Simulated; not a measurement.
# AuPrSn, r2SCAN: a self-consistent calculation at fixed positions

Program: an electronic-structure code (development build), plane waves with its own PAW datasets. The cell is a known structure type with other elements put in, at an estimated volume. It was generated, and needn't be a real material.

## Input

Lengths are in Å, energies in eV and positions fractional. Keys for the starting density, mixing and convergence are left out.

```yaml
crystal:
  lattice:
    - [0.0, 3.382576, 3.382576]
    - [3.382576, 0.0, 3.382576]
    - [3.382576, 3.382576, 0.0]
  atoms:
    - { symbol: Au, position: [0.25, 0.25, 0.25] }
    - { symbol: Pr, position: [0.5, 0.5, 0.5] }
    - { symbol: Sn, position: [0.0, 0.0, 0.0] }
kpoints:
  mp_grid: { grid: [5, 5, 5], shift: [0.0, 0.0, 0.0] }
magnetization:
  spin_polarized: false
scf:
  occupations: { method: fermi_dirac, width: 0.0779 }
  lower_state_search: standard
hamiltonian:
  pseudopotentials: { kind: paw }
  xc: r2scan
basis:
  ecutwfc: 500
```

## Result

- Free energy: -26152.0008 eV per cell, -8717.3336 eV per atom (its zero depends on the PAW datasets)
- Energy extrapolated to zero smearing: -26151.8872 eV per cell
- Valence electrons: 46
- k-points at the start of the run: 63 (the crystal's symmetry wasn't imposed)
- Spin: not polarised

Electrons near each atom are the smooth valence density's integral over a sphere (radii in Å: Au 1.40, Pr 1.40, Sn 1.40). The spheres may overlap, only waves up to 11 Å⁻¹ are summed, and the values aren't ionic charges.

| Atom | Electrons |
|---|---|
| Au 1 | 18.05 |
| Pr 2 | 10.44 |
| Sn 3 | 12.32 |

Long-wave Fourier components of the smooth valence density, as the integral over the cell of the density times exp(-iG·r), in electrons:

| h k l | d, Å | Re | Im |
|---|---|---|---|
| 0 0 1 | 3.906 | 2.36 | -14.2 |
| 0 1 0 | 3.906 | 2.35 | -14.2 |
| 1 0 0 | 3.906 | 2.36 | -14.2 |
| 1 1 1 | 3.906 | 2.36 | 14.2 |
| 0 1 1 | 3.383 | 2.58 | -0.01 |
| 1 0 1 | 3.383 | 2.58 | 0.01 |
| 1 1 0 | 3.383 | 2.58 | -0.01 |
| 0 1 -1 | 2.392 | 19.4 | 0.00 |
| 1 0 -1 | 2.392 | 19.4 | 0.00 |
| 1 1 2 | 2.392 | 19.4 | 0.00 |
| 1 -1 0 | 2.392 | 19.4 | 0.00 |
| 1 2 1 | 2.392 | 19.4 | 0.00 |
| 2 1 1 | 2.392 | 19.4 | 0.00 |
| 0 1 2 | 2.040 | 2.77 | 7.16 |

This state isn't known to be the ground state. Spin polarisation was switched off, and a magnetic state may lie much lower.
